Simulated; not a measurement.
# Zn6Ge3La2, r2SCAN: a self-consistent calculation at fixed positions

Program: an electronic-structure code (development build), plane waves with its own PAW datasets. The cell is disordered. It was generated, and needn't be a real material.

## Input

Lengths are in Å, energies in eV and positions fractional. Keys for the starting density, mixing and convergence are left out.

```yaml
crystal:
  lattice:
    - [6.438026, -0.837275, 0.604578]
    - [0.06915, 6.332103, -0.025713]
    - [0.241986, -0.441629, 6.009618]
  atoms:
    - { symbol: Zn, position: [0.671285, 0.887466, 0.353477] }
    - { symbol: Zn, position: [0.352618, 0.590072, 0.370411] }
    - { symbol: Zn, position: [0.769943, 0.488753, 0.685997] }
    - { symbol: Ge, position: [0.089227, 0.29497, 0.538381] }
    - { symbol: Ge, position: [0.512103, 0.198101, 0.082825] }
    - { symbol: Ge, position: [0.478916, 0.947634, 0.74367] }
    - { symbol: La, position: [0.922111, 0.976571, 0.885513] }
    - { symbol: La, position: [0.903955, 0.495757, 0.178988] }
    - { symbol: Zn, position: [0.215359, 0.622714, 0.776107] }
    - { symbol: Zn, position: [0.529208, 0.656157, 0.990795] }
    - { symbol: Zn, position: [0.476661, 0.257852, 0.507469] }
kpoints:
  mp_grid: { grid: [3, 3, 3], shift: [0.5, 0.5, 0.5] }
magnetization:
  spin_polarized: false
scf:
  occupations: { method: fermi_dirac }
  lower_state_search: "off"
hamiltonian:
  pseudopotentials: { kind: paw }
  xc: r2scan
basis:
  ecutwfc: 500
```

## Result

- Free energy: -45392.1425 eV per cell, -4126.5584 eV per atom (its zero depends on the PAW datasets)
- Energy extrapolated to zero smearing: -45392.0586 eV per cell
- Valence electrons: 136
- k-points at the start of the run: 14
- Spin: not polarised

Electrons near each atom are the smooth valence density's integral over a sphere (radii in Å: Zn 1.40, Ge 1.40, La 1.40). The spheres may overlap, only waves up to 11 Å⁻¹ are summed, and the values aren't ionic charges.

| Atom | Electrons |
|---|---|
| Zn 1 | 11.25 |
| Zn 2 | 11.37 |
| Zn 3 | 11.32 |
| Ge 4 | 13.05 |
| Ge 5 | 12.89 |
| Ge 6 | 13.13 |
| La 7 | 8.25 |
| La 8 | 8.27 |
| Zn 9 | 11.44 |
| Zn 10 | 11.42 |
| Zn 11 | 11.40 |

Long-wave Fourier components of the smooth valence density, as its integral over the cell times exp(-iG·r), in electrons:

| h k l | d, Å | Re | Im |
|---|---|---|---|
| 1 0 0 | 6.417 | -29.7 | 2.87 |
| 0 1 0 | 6.277 | -13.8 | -1.12 |
| 0 0 1 | 5.959 | -8.59 | 12.6 |
| 1 -1 0 | 4.752 | -10.7 | 14.4 |
| 1 0 1 | 4.690 | 1.10 | 15.1 |
| 0 1 -1 | 4.460 | 11.3 | 12.0 |
| 1 1 0 | 4.262 | -14.1 | 4.66 |
| 0 1 1 | 4.195 | 2.21 | 15.3 |
| 1 0 -1 | 4.102 | -12.0 | 2.43 |
| 1 -1 1 | 4.010 | 2.17 | -22.0 |
| 1 1 1 | 3.547 | 24.4 | 1.41 |
| 1 -1 -1 | 3.477 | -6.13 | 1.43 |
| 1 1 -1 | 3.391 | -0.99 | -0.97 |
| 2 0 0 | 3.208 | 20.5 | -1.26 |

This state isn't known to be the ground state.
